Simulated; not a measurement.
# As2Li6, LDA with spin-orbit coupling: a self-consistent calculation at fixed positions

Program: an electronic-structure code (development build), plane waves with its own PAW datasets. The cell is a known structure type with other elements put in, at an estimated volume. It was generated, and needn't be a real material.

## Input

Lengths are in Å, energies in eV and positions fractional. Keys for the starting density, mixing and convergence are left out.

```yaml
crystal:
  lattice:
    - [2.200207, 3.810867, 0.0]
    - [-2.200207, 3.810867, 0.0]
    - [0.0, 0.0, 7.821467]
  atoms:
    - { symbol: As, position: [0.3333, 0.3334, 0.25] }
    - { symbol: As, position: [0.6666, 0.6667, 0.75] }
    - { symbol: Li, position: [0.0, 0.0, 0.25] }
    - { symbol: Li, position: [0.0, 0.0, 0.75] }
    - { symbol: Li, position: [0.3333, 0.3334, 0.583] }
    - { symbol: Li, position: [0.6666, 0.6667, 0.083] }
    - { symbol: Li, position: [0.3333, 0.3334, 0.917] }
    - { symbol: Li, position: [0.6667, 0.6667, 0.417] }
kpoints:
  mp_grid: { grid: [5, 5, 3], shift: [0.0, 0.0, 0.5] }
magnetization:
  noncollinear: true
  spin_orbit: true
scf:
  occupations: { method: fermi_dirac }
hamiltonian:
  pseudopotentials: { kind: paw_fr }
  xc: lda
basis:
  ecutwfc: 420
```

## Result

- Free energy: -10763.4404 eV per cell, -1345.4301 eV per atom (its zero depends on the PAW datasets)
- Energy extrapolated to zero smearing: -10763.4400 eV per cell
- Valence electrons: 48
- k-points at the start of the run: 38
- Spin: spinor wavefunctions, with every site's spin moment under 0.01 μB

Electrons near each atom are the smooth valence density's integral over a sphere (radii in Å: As 1.40, Li 1.40). The spheres may overlap, only waves up to 11 Å⁻¹ are summed, and the values aren't ionic charges.

| Atom | Electrons |
|---|---|
| As 1 | 14.13 |
| As 2 | 14.13 |
| Li 3 | 2.84 |
| Li 4 | 2.84 |
| Li 5 | 2.68 |
| Li 6 | 2.68 |
| Li 7 | 2.68 |
| Li 8 | 2.68 |

Long-wave Fourier components of the smooth valence density, as its integral over the cell times exp(-iG·r), in electrons:

| h k l | d, Å | Re | Im |
|---|---|---|---|
| 0 0 2 | 3.911 | -23.7 | 0.00 |
| 0 1 0 | 3.811 | -11.7 | 0.01 |
| 1 0 0 | 3.811 | -11.7 | 0.00 |
| 1 1 0 | 3.811 | -11.7 | 0.00 |
| 0 1 1 | 3.426 | -15.6 | 0.00 |
| 0 1 -1 | 3.426 | 15.6 | 0.00 |
| 1 0 1 | 3.426 | -15.6 | -0.01 |
| 1 0 -1 | 3.426 | 15.6 | 0.00 |
| 1 1 1 | 3.426 | 15.7 | 0.00 |
| 1 1 -1 | 3.426 | -15.7 | 0.00 |
| 0 1 2 | 2.729 | 4.08 | 0.00 |
| 0 1 -2 | 2.729 | 4.08 | 0.00 |
| 1 0 2 | 2.729 | 4.08 | 0.00 |
| 1 0 -2 | 2.729 | 4.08 | 0.00 |

This state isn't known to be the ground state.
